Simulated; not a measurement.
# Hf2Pt, a composed functional: a self-consistent calculation at fixed positions

Program: an electronic-structure code (development build), plane waves with its own PAW datasets. The cell is a known structure type with other elements put in, at an estimated volume. It was generated, and needn't be a real material.

## Input

Lengths are in Å, energies in eV and positions fractional. Keys for the starting density, mixing and convergence are left out.

```yaml
crystal:
  lattice:
    - [0.0, 3.261189, 0.0]
    - [3.261189, 0.0, 0.0]
    - [1.630594, 1.630594, -5.727685]
  atoms:
    - { symbol: Hf, position: [0.34, 0.34, 0.32] }
    - { symbol: Hf, position: [0.66, 0.66, 0.68] }
    - { symbol: Pt, position: [0.0, 0.0, 0.0] }
kpoints:
  mp_grid: { grid: [4, 4, 2], shift: [0, 0, 0] }
magnetization:
  spin_polarized: false
scf:
  occupations: { method: cold, width: 0.0198 }
hamiltonian:
  pseudopotentials: { kind: paw }
  xc: { preset: r2scan0, exx: 0.071 }
basis:
  ecutwfc: 500
```

## Result

The hybrid ran on the mesh above. Its free energy and density were then corrected to a 6×6×3 mesh, by adding the change that an r2SCAN run showed between the two meshes.

- Free energy: -44001.6129 eV per cell, -14667.2043 eV per atom (its zero depends on the PAW datasets)
- Valence electrons: 70
- k-points at the start of the run: 14
- Spin: not polarised

Electrons near each atom are the smooth valence density's integral over a sphere (radii in Å: Hf 1.40, Pt 1.40). The spheres may overlap, only waves up to 11 Å⁻¹ are summed, and the values aren't ionic charges.

| Atom | Electrons |
|---|---|
| Hf 1 | 23.91 |
| Hf 2 | 23.91 |
| Pt 3 | 17.05 |

Long-wave Fourier components of the smooth valence density, as the integral over the cell of the density times exp(-iG·r), in electrons:

| h k l | d, Å | Re | Im |
|---|---|---|---|
| 0 0 1 | 5.728 | -4.00 | 0.00 |
| 0 1 0 | 3.137 | -7.72 | 0.00 |
| 0 1 1 | 3.137 | -7.73 | 0.00 |
| 1 0 0 | 3.137 | -7.72 | 0.00 |
| 1 0 1 | 3.137 | -7.73 | 0.00 |
| 0 0 2 | 2.864 | -10.9 | 0.00 |
| 0 1 2 | 2.480 | 38.6 | 0.00 |
| 0 1 -1 | 2.480 | 38.6 | 0.00 |
| 1 0 -1 | 2.480 | 38.6 | 0.00 |
| 1 0 2 | 2.480 | 38.6 | 0.00 |
| 1 1 1 | 2.306 | 36.1 | 0.00 |
| 1 -1 0 | 2.306 | 36.1 | 0.00 |
| 1 -1 -1 | 2.139 | -3.95 | 0.00 |
| 1 1 0 | 2.139 | -3.94 | 0.00 |

This state isn't known to be the ground state.
